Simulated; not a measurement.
# B8Os6Sc2, a composed functional: a self-consistent calculation at fixed positions

Program: an electronic-structure code (development build), plane waves with its own PAW datasets. The cell matches entry 1511504 of the Crystallography Open Database, at 1.033 times its volume per atom.

## Input

Lengths are in Å, energies in eV and positions fractional. Keys for the starting density, mixing and convergence are left out.

```yaml
crystal:
  lattice:
    - [2.982291, 0.0, 0.0]
    - [1.491146, -5.96246, 0.0]
    - [0.0, 0.0, -9.925472]
  atoms:
    - { symbol: B, position: [0.646, 0.708, 0.75] }
    - { symbol: B, position: [0.354, 0.292, 0.25] }
    - { symbol: Os, position: [0.2014, 0.5972, 0.3918] }
    - { symbol: Os, position: [0.7986, 0.4028, 0.8918] }
    - { symbol: Os, position: [0.7986, 0.4028, 0.6082] }
    - { symbol: Os, position: [0.2014, 0.5972, 0.1082] }
    - { symbol: B, position: [0.368, 0.264, 0.75] }
    - { symbol: B, position: [0.632, 0.736, 0.25] }
    - { symbol: Sc, position: [0.5, 0.0, 0.0] }
    - { symbol: Sc, position: [0.5, 0.0, 0.5] }
    - { symbol: B, position: [0.153, 0.694, 0.892] }
    - { symbol: B, position: [0.847, 0.306, 0.392] }
    - { symbol: B, position: [0.847, 0.306, 0.108] }
    - { symbol: B, position: [0.153, 0.694, 0.608] }
    - { symbol: Os, position: [0.0106, 0.9788, 0.75] }
    - { symbol: Os, position: [0.9894, 0.0212, 0.25] }
kpoints:
  mp_grid: { grid: [6, 3, 2], shift: [0.0, 0.5, 0.0] }
magnetization:
  spin_polarized: false
scf:
  occupations: { method: fermi_dirac }
  lower_state_search: "off"
hamiltonian:
  pseudopotentials: { kind: paw }
  xc: { exchange: { rpbe: 0.39, pbe: 0.61 }, correlation: lda }
basis:
  ecutwfc: 420
```

## Result

- Free energy: -74474.0440 eV per cell, -4654.6277 eV per atom (its zero depends on the PAW datasets)
- Energy extrapolated to zero smearing: -74473.9850 eV per cell
- Valence electrons: 142
- k-points at the start of the run: 20
- Spin: not polarised

Electrons near each atom are the smooth valence density's integral over a sphere (radii in Å: B 1.15, Os 1.40, Sc 1.40). The spheres may overlap, only waves up to 11 Å⁻¹ are summed, and the values aren't ionic charges.

| Atom | Electrons |
|---|---|
| B 1 | 3.16 |
| B 2 | 3.16 |
| Os 3 | 15.21 |
| Os 4 | 15.21 |
| Os 5 | 15.21 |
| Os 6 | 15.21 |
| B 7 | 3.27 |
| B 8 | 3.27 |
| Sc 9 | 9.75 |
| Sc 10 | 9.75 |
| B 11 | 3.10 |
| B 12 | 3.10 |
| B 13 | 3.10 |
| B 14 | 3.10 |
| Os 15 | 15.35 |
| Os 16 | 15.35 |

Long-wave Fourier components of the smooth valence density, as its integral over the cell times exp(-iG·r), in electrons:

| h k l | d, Å | Re | Im |
|---|---|---|---|
| 0 1 0 | 5.963 | -4.18 | 0.00 |
| 0 1 1 | 5.111 | 10.0 | 0.00 |
| 0 1 -1 | 5.111 | -10.0 | 0.00 |
| 0 0 2 | 4.963 | -4.58 | 0.00 |
| 0 1 2 | 3.814 | -13.8 | 0.00 |
| 0 1 -2 | 3.814 | -13.8 | 0.00 |
| 0 2 0 | 2.981 | 33.2 | 0.00 |
| 1 0 0 | 2.893 | 15.6 | 0.00 |
| 1 1 0 | 2.893 | 15.6 | 0.00 |
| 0 1 3 | 2.893 | 15.8 | 0.00 |
| 0 1 -3 | 2.893 | -15.8 | 0.00 |
| 0 2 1 | 2.855 | -22.1 | 0.00 |
| 0 2 -1 | 2.855 | 22.1 | 0.00 |
| 1 0 1 | 2.778 | -16.5 | 0.00 |

This state isn't known to be the ground state.
